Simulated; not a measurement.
# Sr4Tl2As2, PBE: a self-consistent calculation at fixed positions

Program: an electronic-structure code (development build), plane waves with its own PAW datasets. The cell is a known structure type with other elements put in, then strained and with its atoms displaced. It was generated, and needn't be a real material.

## Input

Lengths are in Å, energies in eV and positions fractional. Keys for the starting density, mixing and convergence are left out.

```yaml
crystal:
  lattice:
    - [4.97965, 4.30162, -0.029199]
    - [4.769477, -4.050611, -0.089931]
    - [0.075761, -0.046126, -6.063571]
  atoms:
    - { symbol: Sr, position: [0.664803, 0.960123, 0.735456] }
    - { symbol: Sr, position: [0.332688, 0.048969, 0.204582] }
    - { symbol: Sr, position: [0.985892, 0.685506, 0.273672] }
    - { symbol: Sr, position: [0.035112, 0.295477, 0.774594] }
    - { symbol: Tl, position: [0.520997, 0.499357, 0.996751] }
    - { symbol: Tl, position: [0.461004, 0.479887, 0.479125] }
    - { symbol: As, position: [0.207255, 0.781825, 0.764824] }
    - { symbol: As, position: [0.797074, 0.196103, 0.23703] }
kpoints:
  mp_grid: { grid: [3, 3, 3], shift: [0.5, 0.0, 0.5] }
magnetization:
  spin_polarized: false
scf:
  occupations: { method: fermi_dirac }
  lower_state_search: "off"
hamiltonian:
  pseudopotentials: { kind: paw }
  xc: pbe
basis:
  ecutwfc: 420
```

## Result

- Free energy: -46781.4921 eV per cell, -5847.6865 eV per atom (its zero depends on the PAW datasets)
- Energy extrapolated to zero smearing: -46781.4246 eV per cell
- Valence electrons: 96
- k-points at the start of the run: 14
- Spin: not polarised

Electrons near each atom are the smooth valence density's integral over a sphere (radii in Å: Sr 1.40, Tl 1.40, As 1.40). The spheres may overlap, only waves up to 11 Å⁻¹ are summed, and the values aren't ionic charges.

| Atom | Electrons |
|---|---|
| Sr 1 | 8.02 |
| Sr 2 | 8.04 |
| Sr 3 | 8.02 |
| Sr 4 | 8.03 |
| Tl 5 | 11.38 |
| Tl 6 | 11.36 |
| As 7 | 13.99 |
| As 8 | 13.99 |

Long-wave Fourier components of the smooth valence density, as its integral over the cell times exp(-iG·r), in electrons:

| h k l | d, Å | Re | Im |
|---|---|---|---|
| 1 0 0 | 6.502 | -6.52 | -2.47 |
| 0 1 0 | 6.181 | -4.88 | -1.70 |
| 0 0 1 | 6.062 | 4.02 | -0.93 |
| 1 1 0 | 4.869 | 28.1 | 4.05 |
| 1 0 1 | 4.444 | 14.0 | 1.32 |
| 1 0 -1 | 4.424 | -14.5 | 0.65 |
| 0 1 1 | 4.389 | -13.5 | -0.76 |
| 0 1 -1 | 4.269 | 16.7 | -1.59 |
| 1 -1 0 | 4.172 | -7.52 | 1.70 |
| 1 1 1 | 3.844 | 4.15 | -8.14 |
| 1 1 -1 | 3.750 | -0.65 | -6.10 |
| 1 -1 -1 | 3.462 | 6.98 | -1.38 |
| 1 -1 1 | 3.411 | -9.90 | -3.20 |
| 2 0 0 | 3.251 | 0.48 | 0.74 |

This state isn't known to be the ground state.
